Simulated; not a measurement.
# S8Cs2H4C2, PBE: a self-consistent calculation at fixed positions

Program: an electronic-structure code (development build), plane waves with its own PAW datasets. The cell is a known structure type with other elements put in, then strained and with its atoms displaced. It was generated, and needn't be a real material.

## Input

Lengths are in Å, energies in eV and positions fractional. Keys for the starting density, mixing and convergence are left out.

```yaml
crystal:
  lattice:
    - [3.62576, -0.032619, -0.039308]
    - [1.869789, -6.234772, 0.058057]
    - [0.140593, 0.159316, -13.230977]
  atoms:
    - { symbol: S, position: [0.27317, 0.483117, 0.632059] }
    - { symbol: S, position: [0.706106, 0.57658, 0.146768] }
    - { symbol: Cs, position: [0.123122, 0.804068, 0.989555] }
    - { symbol: Cs, position: [0.92227, 0.225142, 0.514338] }
    - { symbol: S, position: [0.002892, 0.979679, 0.776807] }
    - { symbol: S, position: [0.027864, 0.996043, 0.256362] }
    - { symbol: S, position: [0.307506, 0.501984, 0.371729] }
    - { symbol: S, position: [0.782798, 0.555382, 0.851767] }
    - { symbol: H, position: [0.391244, 0.211237, 0.821568] }
    - { symbol: H, position: [0.623031, 0.750707, 0.33538] }
    - { symbol: H, position: [0.651752, 0.703084, 0.706271] }
    - { symbol: H, position: [0.378402, 0.292772, 0.208251] }
    - { symbol: S, position: [0.359572, 0.153987, 0.998081] }
    - { symbol: S, position: [0.497326, 0.829631, 0.485607] }
    - { symbol: C, position: [0.151202, 0.669737, 0.498834] }
    - { symbol: C, position: [0.893113, 0.297566, 0.004064] }
kpoints:
  mp_grid: { grid: [5, 3, 2], shift: [0.0, 0.0, 0.5] }
magnetization:
  spin_polarized: false
scf:
  occupations: { method: fermi_dirac }
  lower_state_search: "off"
hamiltonian:
  pseudopotentials: { kind: paw }
  xc: pbe
basis:
  ecutwfc: 420
```

## Result

- Free energy: -19104.3004 eV per cell, -1194.0188 eV per atom (its zero depends on the PAW datasets)
- Energy extrapolated to zero smearing: -19104.1077 eV per cell
- Valence electrons: 78
- k-points at the start of the run: 15
- Spin: not polarised

Electrons near each atom are the smooth valence density's integral over a sphere (radii in Å: S 1.32, Cs 1.40, H 0.66, C 1.06). The spheres may overlap, only waves up to 11 Å⁻¹ are summed, and the values aren't ionic charges.

| Atom | Electrons |
|---|---|
| S 1 | 5.12 |
| S 2 | 4.87 |
| Cs 3 | 6.84 |
| Cs 4 | 6.82 |
| S 5 | 4.88 |
| S 6 | 4.82 |
| S 7 | 5.17 |
| S 8 | 4.95 |
| H 9 | 0.40 |
| H 10 | 0.40 |
| H 11 | 0.39 |
| H 12 | 0.38 |
| S 13 | 5.59 |
| S 14 | 5.34 |
| C 15 | 3.57 |
| C 16 | 3.53 |

Long-wave Fourier components of the smooth valence density, as its integral over the cell times exp(-iG·r), in electrons:

| h k l | d, Å | Re | Im |
|---|---|---|---|
| 0 0 1 | 13.226 | -0.23 | 0.81 |
| 0 0 2 | 6.613 | 14.8 | 3.17 |
| 0 1 0 | 6.216 | -3.55 | 3.93 |
| 0 1 -1 | 5.680 | 3.34 | -0.09 |
| 0 1 1 | 5.573 | 4.86 | -0.44 |
| 0 1 -2 | 4.587 | 1.94 | -4.02 |
| 0 1 2 | 4.474 | -3.25 | 0.68 |
| 0 0 3 | 4.409 | -2.53 | 1.17 |
| 0 1 -3 | 3.639 | -1.80 | -4.10 |
| 0 1 3 | 3.555 | 3.17 | -2.60 |
| 1 1 0 | 3.497 | 7.02 | -3.90 |
| 1 0 0 | 3.463 | 7.34 | -4.37 |
| 1 1 1 | 3.393 | -3.56 | -4.91 |
| 1 0 1 | 3.373 | 1.83 | 6.20 |

This state isn't known to be the ground state.
